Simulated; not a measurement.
# S4K4Mn2, HSE06: a self-consistent calculation at fixed positions

Program: an electronic-structure code (development build), plane waves with its own PAW datasets. The cell is a known structure type with other elements put in, at an estimated volume. It was generated, and needn't be a real material.

## Input

Lengths are in Å, energies in eV and positions fractional. Keys for the starting density, mixing and convergence are left out.

```yaml
crystal:
  lattice:
    - [0.0, 0.0, 6.124536]
    - [6.926222, 0.0, 0.0]
    - [3.463111, 6.392089, -3.062268]
  atoms:
    - { symbol: S, position: [0.8996, 0.2877, 0.7992] }
    - { symbol: S, position: [0.1004, 0.7123, 0.2008] }
    - { symbol: S, position: [0.6004, 0.0869, 0.2008] }
    - { symbol: S, position: [0.3996, 0.9131, 0.7992] }
    - { symbol: K, position: [0.14885, 0.19605, 0.2977] }
    - { symbol: K, position: [0.85115, 0.80395, 0.7023] }
    - { symbol: K, position: [0.35115, 0.49375, 0.7023] }
    - { symbol: K, position: [0.64885, 0.50625, 0.2977] }
    - { symbol: Mn, position: [0.25, 0.0, 0.0] }
    - { symbol: Mn, position: [0.75, 0.0, 0.0] }
kpoints:
  mp_grid: { grid: [2, 2, 2], shift: [0, 0, 0] }
magnetization:
  spin_polarized: false
scf:
  occupations: { method: fermi_dirac }
hamiltonian:
  pseudopotentials: { kind: paw }
  xc: hse06
basis:
  ecutwfc: 420
```

## Result

The hybrid ran on the mesh above. Its free energy and density were then corrected to a 3×3×3 mesh, by adding the change that a PBE run showed between the two meshes.

- Free energy: -17564.8391 eV per cell, -1756.4839 eV per atom (its zero depends on the PAW datasets)
- Valence electrons: 90
- k-points at the start of the run: 5
- Spin: not polarised

Electrons near each atom are the smooth valence density's integral over a sphere (radii in Å: S 1.32, K 1.40, Mn 1.40). The spheres may overlap, only waves up to 11 Å⁻¹ are summed, and the values aren't ionic charges.

| Atom | Electrons |
|---|---|
| S 1 | 5.37 |
| S 2 | 5.37 |
| S 3 | 5.37 |
| S 4 | 5.37 |
| K 5 | 7.83 |
| K 6 | 7.83 |
| K 7 | 7.83 |
| K 8 | 7.83 |
| Mn 9 | 14.42 |
| Mn 10 | 14.42 |

Long-wave Fourier components of the smooth valence density, as its integral over the cell times exp(-iG·r), in electrons:

| h k l | d, Å | Re | Im |
|---|---|---|---|
| 0 0 1 | 6.392 | 24.7 | 0.00 |
| 0 1 0 | 6.090 | 23.4 | 0.00 |
| 0 1 1 | 6.090 | 23.4 | 0.00 |
| 1 1 1 | 3.727 | -5.93 | 0.00 |
| 1 1 -1 | 3.727 | 5.93 | 0.00 |
| 1 -1 0 | 3.727 | 5.93 | 0.00 |
| 1 -1 -2 | 3.727 | -5.93 | 0.00 |
| 0 1 2 | 3.630 | 33.4 | 0.00 |
| 0 1 -1 | 3.630 | 33.4 | 0.00 |
| 0 2 1 | 3.463 | 4.50 | 0.00 |
| 0 0 2 | 3.196 | -5.81 | 0.00 |
| 2 0 -1 | 3.062 | 10.7 | 0.00 |
| 0 2 0 | 3.045 | 20.7 | 0.00 |
| 0 2 2 | 3.045 | 20.7 | 0.00 |

This state isn't known to be the ground state.
